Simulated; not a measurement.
# Mo4N2, PBE with spin-orbit coupling: a self-consistent calculation at fixed positions

Program: an electronic-structure code (development build), plane waves with its own PAW datasets. The cell is strained, with displaced atoms. It was generated, and needn't be a real material.

## Input

Lengths are in Å, energies in eV and positions fractional. Keys for the starting density, mixing and convergence are left out.

```yaml
crystal:
  lattice:
    - [-0.06741, 4.102014, 0.147453]
    - [4.07231, -0.06741, 0.047891]
    - [1.956839, 1.876871, -3.901398]
  atoms:
    - { symbol: Mo, position: [0.254519, 0.257768, 0.479817] }
    - { symbol: Mo, position: [0.004477, 0.482426, 0.997829] }
    - { symbol: Mo, position: [0.490956, 0.992169, 0.033716] }
    - { symbol: Mo, position: [0.759022, 0.744189, 0.509998] }
    - { symbol: "N", position: [0.982844, 0.025254, 0.003387] }
    - { symbol: "N", position: [0.741898, 0.270181, 0.509766] }
kpoints:
  mp_grid: { grid: [5, 5, 5], shift: [0.0, 0.5, 0.5] }
magnetization:
  noncollinear: true
  spin_orbit: true
scf:
  occupations: { method: fermi_dirac }
hamiltonian:
  pseudopotentials: { kind: paw_fr }
  xc: pbe
basis:
  ecutwfc: 420
```

## Result

- Free energy: -20597.0184 eV per cell, -3432.8364 eV per atom (its zero depends on the PAW datasets)
- Energy extrapolated to zero smearing: -20596.9566 eV per cell
- Valence electrons: 66
- k-points at the start of the run: 63
- Spin: spinor wavefunctions, with every site's spin moment under 0.01 μB

Electrons near each atom are the smooth valence density's integral over a sphere (radii in Å: Mo 1.40, N 1.02). The spheres may overlap, only waves up to 11 Å⁻¹ are summed, and the values aren't ionic charges.

| Atom | Electrons |
|---|---|
| Mo 1 | 13.29 |
| Mo 2 | 13.49 |
| Mo 3 | 13.32 |
| Mo 4 | 13.41 |
| N 5 | 5.43 |
| N 6 | 5.36 |

Long-wave Fourier components of the smooth valence density, as its integral over the cell times exp(-iG·r), in electrons:

| h k l | d, Å | Re | Im |
|---|---|---|---|
| 0 0 1 | 3.990 | -0.11 | -2.45 |
| 1 0 0 | 3.752 | 3.81 | 3.34 |
| 0 1 0 | 3.663 | 2.42 | -4.85 |
| 0 1 1 | 3.590 | 3.30 | 0.25 |
| 1 0 1 | 3.540 | 1.70 | -1.99 |
| 1 -1 0 | 2.936 | -0.02 | 0.76 |
| 1 1 1 | 2.838 | 0.06 | 0.06 |
| 1 -1 -1 | 2.404 | -18.0 | 1.90 |
| 1 1 0 | 2.389 | -17.8 | -0.90 |
| 1 -1 1 | 2.328 | -16.9 | 2.88 |
| 1 0 -1 | 2.307 | 3.89 | -3.93 |
| 0 1 -1 | 2.253 | 3.89 | 2.79 |
| 1 1 2 | 2.243 | -15.7 | 0.15 |
| 0 1 2 | 2.202 | 2.83 | -5.27 |

This state isn't known to be the ground state.
